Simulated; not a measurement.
# BiBa2Tl, a composed functional: a self-consistent calculation at fixed positions

Program: an electronic-structure code (development build), plane waves with its own PAW datasets. The cell is a known structure type with other elements put in, then strained and with its atoms displaced. It was generated, and needn't be a real material.

## Input

Lengths are in Å, energies in eV and positions fractional. Keys for the starting density, mixing and convergence are left out.

```yaml
crystal:
  lattice:
    - [1.19997, -4.456923, 0.120572]
    - [1.195773, -1.935628, -4.08349]
    - [8.002576, 0.071731, 0.052565]
  atoms:
    - { symbol: Bi, position: [0.555235, 0.466315, 0.478544] }
    - { symbol: Ba, position: [0.781699, 0.745183, 0.758186] }
    - { symbol: Ba, position: [0.188334, 0.276738, 0.241468] }
    - { symbol: Tl, position: [0.983122, 0.015538, 0.976928] }
kpoints:
  mp_grid: { grid: [3, 3, 1], shift: [0, 0, 0] }
magnetization:
  spin_polarized: false
scf:
  occupations: { method: fermi_dirac }
hamiltonian:
  pseudopotentials: { kind: paw }
  xc: { exchange: pbesol, correlation: pbesol, exx: { coeff: 0.275 } }
basis:
  ecutwfc: 420
```

## Result

The hybrid ran on the mesh above. Its free energy and density were then corrected to a 5×4×3 mesh, by adding the change that a PBEsol run showed between the two meshes.

- Free energy: -35419.1411 eV per cell, -8854.7853 eV per atom (its zero depends on the PAW datasets)
- Valence electrons: 48
- k-points at the start of the run: 5
- Spin: not polarised

Electrons near each atom are the smooth valence density's integral over a sphere (radii in Å: Bi 1.40, Ba 1.40, Tl 1.40). The spheres may overlap, only waves up to 11 Å⁻¹ are summed, and the values aren't ionic charges.

| Atom | Electrons |
|---|---|
| Bi 1 | 13.04 |
| Ba 2 | 7.43 |
| Ba 3 | 7.46 |
| Tl 4 | 11.39 |

Long-wave Fourier components of the smooth valence density, as its integral over the cell times exp(-iG·r), in electrons:

| h k l | d, Å | Re | Im |
|---|---|---|---|
| 0 0 1 | 7.652 | -1.09 | -0.14 |
| 0 1 0 | 4.139 | -2.45 | -3.08 |
| 1 0 0 | 4.083 | 2.05 | 4.82 |
| 0 1 1 | 3.903 | 8.16 | 4.51 |
| 1 0 1 | 3.875 | 8.86 | -0.85 |
| 1 1 1 | 3.863 | -3.94 | 1.32 |
| 0 0 2 | 3.826 | 8.21 | 5.13 |
| 1 1 0 | 3.773 | 8.67 | -1.47 |
| 0 1 -1 | 3.425 | 24.9 | -1.76 |
| 1 0 -1 | 3.380 | 23.5 | -3.77 |
| 1 1 2 | 3.195 | 22.7 | 3.55 |
| 0 1 2 | 3.056 | -0.23 | -2.33 |
| 1 0 2 | 3.052 | -4.21 | 3.07 |
| 1 1 -1 | 3.048 | 0.16 | 1.25 |

This state isn't known to be the ground state.
